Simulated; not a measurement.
# Ir6Sc2B2, PBE: a self-consistent calculation at fixed positions

Program: an electronic-structure code (development build), plane waves with its own PAW datasets. The cell is strained, with displaced atoms. It was generated, and needn't be a real material.

## Input

Lengths are in Å, energies in eV and positions fractional. Keys for the starting density, mixing and convergence are left out.

```yaml
crystal:
  lattice:
    - [4.023083, 0.053041, -3.972836]
    - [0.022897, 4.016475, -0.030144]
    - [4.049387, -0.007248, 3.99914]
  atoms:
    - { symbol: Ir, position: [0.238674, 0.514364, 0.745194] }
    - { symbol: Ir, position: [0.756013, 0.50257, 0.230829] }
    - { symbol: Ir, position: [0.008107, 0.002045, 0.49293] }
    - { symbol: Ir, position: [0.515384, 0.993541, 0.997352] }
    - { symbol: Ir, position: [0.2389, 0.481285, 0.258864] }
    - { symbol: Ir, position: [0.749682, 0.495714, 0.750324] }
    - { symbol: Sc, position: [0.003959, 0.990951, 0.987628] }
    - { symbol: Sc, position: [0.511511, 0.011079, 0.504031] }
    - { symbol: B, position: [0.980199, 0.508402, 0.532069] }
    - { symbol: B, position: [0.520521, 0.517334, 0.023234] }
kpoints:
  mp_grid: { grid: [3, 5, 3], shift: [0.5, 0.5, 0.5] }
magnetization:
  spin_polarized: false
scf:
  occupations: { method: fermi_dirac }
  lower_state_search: "off"
hamiltonian:
  pseudopotentials: { kind: paw }
  xc: pbe
basis:
  ecutwfc: 420
```

## Result

- Free energy: -76198.8957 eV per cell, -7619.8896 eV per atom (its zero depends on the PAW datasets)
- Energy extrapolated to zero smearing: -76198.8017 eV per cell
- Valence electrons: 130
- k-points at the start of the run: 23
- Spin: not polarised

Electrons near each atom are the smooth valence density's integral over a sphere (radii in Å: Ir 1.40, Sc 1.40, B 1.15). The spheres may overlap, only waves up to 11 Å⁻¹ are summed, and the values aren't ionic charges.

| Atom | Electrons |
|---|---|
| Ir 1 | 16.41 |
| Ir 2 | 16.61 |
| Ir 3 | 16.46 |
| Ir 4 | 16.46 |
| Ir 5 | 16.34 |
| Ir 6 | 16.71 |
| Sc 7 | 9.92 |
| Sc 8 | 9.82 |
| B 9 | 4.63 |
| B 10 | 4.50 |

Long-wave Fourier components of the smooth valence density, as its integral over the cell times exp(-iG·r), in electrons:

| h k l | d, Å | Re | Im |
|---|---|---|---|
| 0 0 1 | 5.691 | 0.55 | 0.79 |
| 1 0 0 | 5.653 | 2.65 | 1.75 |
| 1 0 1 | 4.036 | -13.2 | 3.59 |
| 0 1 0 | 4.016 | -13.0 | 0.10 |
| 1 0 -1 | 3.986 | -12.7 | 3.80 |
| 1 1 0 | 3.303 | -2.07 | 0.41 |
| 0 1 -1 | 3.285 | 1.42 | 1.42 |
| 0 1 1 | 3.277 | -2.20 | 1.80 |
| 1 -1 0 | 3.245 | -1.61 | 0.06 |
| 1 1 1 | 2.863 | -4.58 | 0.21 |
| 1 1 -1 | 2.850 | -4.16 | -3.71 |
| 0 0 2 | 2.845 | -4.23 | -0.98 |
| 1 -1 1 | 2.831 | -4.03 | -3.37 |
| 2 0 0 | 2.826 | -4.41 | -5.94 |

This state isn't known to be the ground state.
